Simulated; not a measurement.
# Lu2Sr2Cu2S6, r2SCAN: a self-consistent calculation at fixed positions

Program: an electronic-structure code (development build), plane waves with its own PAW datasets. The cell is a slab in vacuum. It was generated, and needn't be a real material.

## Input

Lengths are in Å, energies in eV and positions fractional. Keys for the starting density, mixing and convergence are left out.

```yaml
crystal:
  lattice:
    - [6.720654, 0.0, 0.0]
    - [0.504186, -10.094929, 0.0]
    - [0.0, 0.0, 11.022044]
  atoms:
    - { symbol: Lu, position: [0.178903, 0.994028, 0.281368] }
    - { symbol: Lu, position: [0.183294, 0.521427, 0.274] }
    - { symbol: Sr, position: [0.633659, 0.246879, 0.204856] }
    - { symbol: Sr, position: [0.477012, 0.741967, 0.02468] }
    - { symbol: Cu, position: [0.108784, 0.230944, 0.114799] }
    - { symbol: Cu, position: [0.023924, 0.741293, 0.101815] }
    - { symbol: S, position: [0.308718, 0.062309, 0.066163] }
    - { symbol: S, position: [0.820352, 0.532829, 0.157605] }
    - { symbol: S, position: [0.822453, 0.954346, 0.161315] }
    - { symbol: S, position: [0.342227, 0.426585, 0.070684] }
    - { symbol: S, position: [0.033745, 0.216403, 0.283916] }
    - { symbol: S, position: [0.354519, 0.762721, 0.283827] }
kpoints:
  mp_grid: { grid: [3, 2, 1], shift: [0.0, 0.5, 0.0] }
magnetization:
  spin_polarized: false
scf:
  occupations: { method: fermi_dirac }
  lower_state_search: "off"
hamiltonian:
  pseudopotentials: { kind: paw }
  xc: r2scan
basis:
  ecutwfc: 500
```

## Result

- Free energy: -55305.2588 eV per cell, -4608.7716 eV per atom (its zero depends on the PAW datasets)
- Energy extrapolated to zero smearing: -55305.2515 eV per cell
- Valence electrons: 144
- k-points at the start of the run: 3
- Spin: not polarised

Electrons near each atom are the smooth valence density's integral over a sphere (radii in Å: Lu 1.40, Sr 1.40, Cu 1.40, S 1.32). The spheres may overlap, only waves up to 11 Å⁻¹ are summed, and the values aren't ionic charges.

| Atom | Electrons |
|---|---|
| Lu 1 | 22.94 |
| Lu 2 | 22.70 |
| Sr 3 | 7.96 |
| Sr 4 | 7.91 |
| Cu 5 | 19.00 |
| Cu 6 | 18.10 |
| S 7 | 5.37 |
| S 8 | 5.18 |
| S 9 | 5.19 |
| S 10 | 5.26 |
| S 11 | 5.80 |
| S 12 | 5.33 |

Long-wave Fourier components of the smooth valence density, as its integral over the cell times exp(-iG·r), in electrons:

| h k l | d, Å | Re | Im |
|---|---|---|---|
| 0 0 1 | 11.022 | 46.7 | -107 |
| 0 1 0 | 10.095 | 2.94 | 2.24 |
| 0 1 1 | 7.444 | -3.95 | 0.93 |
| 0 1 -1 | 7.444 | 2.13 | 5.76 |
| 1 0 0 | 6.712 | 39.1 | -55.0 |
| 1 0 1 | 5.733 | -33.6 | -40.3 |
| 1 0 -1 | 5.733 | 53.5 | 29.4 |
| 1 1 0 | 5.723 | 1.92 | -4.12 |
| 0 0 2 | 5.511 | -39.6 | -38.0 |
| 1 -1 0 | 5.465 | 4.45 | -0.33 |
| 1 1 1 | 5.079 | -8.75 | -3.11 |
| 1 1 -1 | 5.079 | -7.54 | 6.01 |
| 0 2 0 | 5.048 | -0.46 | -11.0 |
| 1 -1 1 | 4.896 | 7.74 | -2.14 |

This state isn't known to be the ground state.
